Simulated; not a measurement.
# Tm2Te2, PBE: a self-consistent calculation at fixed positions

Program: an electronic-structure code (development build), plane waves with its own PAW datasets. The cell matches entry 9008753 of the Crystallography Open Database, at 0.989 times its volume per atom.

## Input

Lengths are in Å, energies in eV and positions fractional. Keys for the starting density, mixing and convergence are left out.

```yaml
crystal:
  lattice:
    - [3.01001007, 6.02002013, 3.01001007]
    - [3.01001007, 0.0, 3.01001007]
    - [-3.01001007, 0.0, 3.01001007]
  atoms:
    - { symbol: Tm, position: [0.0, 0.0, 0.0] }
    - { symbol: Tm, position: [0.5, 0.0, 0.5] }
    - { symbol: Te, position: [0.0, 0.5, 0.5] }
    - { symbol: Te, position: [0.5, 0.5, 0.0] }
kpoints:
  mp_grid: { grid: [3, 5, 4], shift: [0.0, 0.0, 0.5] }
magnetization:
  spin_polarized: true
scf:
  occupations: { method: fermi_dirac, width: 0.071 }
hamiltonian:
  pseudopotentials: { kind: paw }
  xc: pbe
basis:
  ecutwfc: 420
```

## Result

- Free energy: -39788.9983 eV per cell, -9947.2496 eV per atom (its zero depends on the PAW datasets)
- Energy extrapolated to zero smearing: -39788.8648 eV per cell
- Valence electrons: 78
- k-points at the start of the run: 16
- Spin: collinear
- Total spin moment of the cell: about 2.3 μB

Electrons near each atom are the smooth valence density's integral over a sphere (radii in Å: Tm 1.40, Te 1.40). The spheres may overlap, only waves up to 11 Å⁻¹ are summed, and the values aren't ionic charges. The spin moments are the program's own, from other spheres that don't overlap.

| Atom | Electrons | Spin moment, μB |
|---|---|---|
| Tm 1 | 20.97 | 1.19 |
| Tm 2 | 20.97 | 1.19 |
| Te 3 | 14.34 | 0.00 |
| Te 4 | 14.34 | 0.00 |

Long-wave Fourier components of the smooth valence density, as its integral over the cell times exp(-iG·r), in electrons:

| h k l | d, Å | Re | Im |
|---|---|---|---|
| 0 1 0 | 3.476 | 12.9 | 0.00 |
| 1 0 1 | 3.476 | 12.8 | 0.00 |
| 1 0 -1 | 3.476 | 12.8 | 0.00 |
| 2 1 0 | 3.476 | 12.8 | 0.00 |
| 1 1 1 | 3.010 | 50.5 | 0.00 |
| 1 1 -1 | 3.010 | 50.5 | 0.00 |
| 2 0 0 | 3.010 | 50.5 | 0.00 |
| 0 0 2 | 2.128 | 37.7 | 0.00 |
| 2 2 0 | 2.128 | 37.7 | 0.00 |
| 3 1 -1 | 2.128 | 37.7 | 0.00 |
| 3 1 1 | 2.128 | 37.7 | 0.00 |
| 1 -1 1 | 2.128 | 37.7 | 0.00 |
| 1 -1 -1 | 2.128 | 37.7 | 0.00 |
| 3 2 1 | 1.815 | 10.8 | 0.00 |

This state isn't known to be the ground state. An open f shell has many self-consistent states, and a run often ends in a higher one.
